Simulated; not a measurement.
# P2Pd2Sr, PBE: a self-consistent calculation at fixed positions

Program: an electronic-structure code (development build), plane waves with its own PAW datasets. The cell is strained, with displaced atoms. It was generated, and needn't be a real material.

## Input

Lengths are in Å, energies in eV and positions fractional. Keys for the starting density, mixing and convergence are left out.

```yaml
crystal:
  lattice:
    - [-0.020397, 4.213045, 0.012644]
    - [4.241178, -0.020397, -0.014693]
    - [2.127226, 2.081836, -4.812968]
  atoms:
    - { symbol: P, position: [0.35504, 0.400429, 0.219642] }
    - { symbol: P, position: [0.622869, 0.615638, 0.718871] }
    - { symbol: Pd, position: [0.782514, 0.26564, 0.468413], spin: 1, spin_axis: [-0.10502, 0.68435, -0.72155] }
    - { symbol: Pd, position: [0.288202, 0.787772, 0.448187], spin: 1, spin_axis: [0.53387, 0.21611, -0.81749] }
    - { symbol: Sr, position: [0.926388, 0.984311, 0.014508] }
kpoints:
  mp_grid: { grid: [5, 5, 4], shift: [0.5, 0.5, 0.5] }
magnetization:
  noncollinear: true
  spin_orbit: false
scf:
  occupations: { method: fermi_dirac }
hamiltonian:
  pseudopotentials: { kind: paw }
  xc: pbe
basis:
  ecutwfc: 420
```

## Result

- Free energy: -19004.6632 eV per cell, -3800.9326 eV per atom (its zero depends on the PAW datasets)
- Energy extrapolated to zero smearing: -19004.6287 eV per cell
- Valence electrons: 56
- k-points at the start of the run: 50
- Spin: spinor wavefunctions, with every site's spin moment under 0.01 μB

Electrons near each atom are the smooth valence density's integral over a sphere (radii in Å: P 1.39, Pd 1.40, Sr 1.40). The spheres may overlap, only waves up to 11 Å⁻¹ are summed, and the values aren't ionic charges.

| Atom | Electrons |
|---|---|
| P 1 | 4.97 |
| P 2 | 4.78 |
| Pd 3 | 17.63 |
| Pd 4 | 17.61 |
| Sr 5 | 8.20 |

Long-wave Fourier components of the smooth valence density, as its integral over the cell times exp(-iG·r), in electrons:

| h k l | d, Å | Re | Im |
|---|---|---|---|
| 0 0 1 | 4.812 | -21.9 | -8.44 |
| 0 1 1 | 3.891 | 2.53 | -0.46 |
| 0 1 0 | 3.871 | 3.66 | 0.50 |
| 1 0 0 | 3.868 | 1.31 | 2.58 |
| 1 0 1 | 3.851 | 0.47 | 1.11 |
| 1 -1 0 | 3.003 | -15.5 | 3.37 |
| 1 1 1 | 2.974 | -15.5 | 5.81 |
| 0 1 2 | 2.567 | 4.33 | -0.13 |
| 1 0 -1 | 2.560 | 6.29 | 0.94 |
| 1 -1 -1 | 2.558 | 22.1 | -4.66 |
| 0 1 -1 | 2.550 | 2.55 | 1.47 |
| 1 0 2 | 2.545 | 6.98 | 2.31 |
| 1 -1 1 | 2.537 | 23.3 | 5.19 |
| 1 1 2 | 2.531 | 23.1 | 3.93 |

This state isn't known to be the ground state.
